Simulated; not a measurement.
# Ag8Rh2P2Na2, a composed functional: a self-consistent calculation at fixed positions

Program: an electronic-structure code (development build), plane waves with its own PAW datasets. The cell is a known structure type with other elements put in, then strained and with its atoms displaced. It was generated, and needn't be a real material.

## Input

Lengths are in Å, energies in eV and positions fractional. Keys for the starting density, mixing and convergence are left out.

```yaml
crystal:
  lattice:
    - [-0.241768, 7.392232, -0.111101]
    - [7.426546, -0.241768, -0.094157]
    - [3.671187, 3.66821, -6.415158]
  atoms:
    - { symbol: Ag, position: [0.317721, 0.481828, 0.703162] }
    - { symbol: Ag, position: [0.484934, 0.97843, 0.73522] }
    - { symbol: Ag, position: [0.980327, 0.809718, 0.704416] }
    - { symbol: Ag, position: [0.783412, 0.328043, 0.70591] }
    - { symbol: Ag, position: [0.189572, 0.699735, 0.290994] }
    - { symbol: Ag, position: [0.01263, 0.219738, 0.280786] }
    - { symbol: Ag, position: [0.522197, 0.016826, 0.293408] }
    - { symbol: Ag, position: [0.705389, 0.530099, 0.269119] }
    - { symbol: Rh, position: [0.982914, 0.49844, 0.015022] }
    - { symbol: Rh, position: [0.482331, 0.015653, 0.982345] }
    - { symbol: P, position: [0.253815, 0.73202, 0.503832] }
    - { symbol: P, position: [0.732612, 0.256898, 0.505397] }
    - { symbol: Na, position: [0.282574, 0.27039, 0.471285] }
    - { symbol: Na, position: [0.801219, 0.756403, 0.484615] }
kpoints:
  mp_grid: { grid: [3, 3, 3], shift: [0.5, 0.0, 0.0] }
magnetization:
  spin_polarized: false
scf:
  occupations: { method: fermi_dirac }
  lower_state_search: "off"
hamiltonian:
  pseudopotentials: { kind: paw }
  xc:
    exchange: { pbe: { weight: 1.0, kappa: 1.046, mu: 0.1895 } }
    correlation: pbe
basis:
  ecutwfc: 420
```

## Result

- Free energy: -77780.4458 eV per cell, -5555.7461 eV per atom (its zero depends on the PAW datasets)
- Energy extrapolated to zero smearing: -77780.3187 eV per cell
- Valence electrons: 214
- k-points at the start of the run: 14
- Spin: not polarised

Electrons near each atom are the smooth valence density's integral over a sphere (radii in Å: Ag 1.40, Rh 1.40, P 1.39, Na 1.40). The spheres may overlap, only waves up to 11 Å⁻¹ are summed, and the values aren't ionic charges.

| Atom | Electrons |
|---|---|
| Ag 1 | 18.19 |
| Ag 2 | 18.61 |
| Ag 3 | 18.11 |
| Ag 4 | 18.35 |
| Ag 5 | 18.34 |
| Ag 6 | 18.25 |
| Ag 7 | 18.16 |
| Ag 8 | 18.32 |
| Rh 9 | 16.30 |
| Rh 10 | 16.55 |
| P 11 | 5.59 |
| P 12 | 5.74 |
| Na 13 | 8.25 |
| Na 14 | 8.32 |

Long-wave Fourier components of the smooth valence density, as its integral over the cell times exp(-iG·r), in electrons:

| h k l | d, Å | Re | Im |
|---|---|---|---|
| 0 1 1 | 6.467 | 2.22 | 1.79 |
| 1 0 1 | 6.457 | -2.36 | -7.63 |
| 0 1 0 | 6.318 | -5.12 | 0.48 |
| 0 0 1 | 6.309 | -24.0 | -2.31 |
| 1 0 0 | 6.285 | -1.40 | 2.89 |
| 1 -1 0 | 5.410 | -57.9 | -10.9 |
| 1 1 1 | 5.065 | -58.6 | -5.34 |
| 1 -1 1 | 4.114 | -22.9 | 0.07 |
| 1 -1 -1 | 4.100 | -31.0 | -2.74 |
| 1 1 2 | 4.028 | -24.7 | -5.45 |
| 1 1 0 | 3.876 | -28.5 | 2.86 |
| 0 2 1 | 3.706 | -5.09 | 1.96 |
| 1 0 2 | 3.704 | 8.45 | -12.4 |
| 0 1 2 | 3.701 | 1.05 | 11.6 |

This state isn't known to be the ground state.
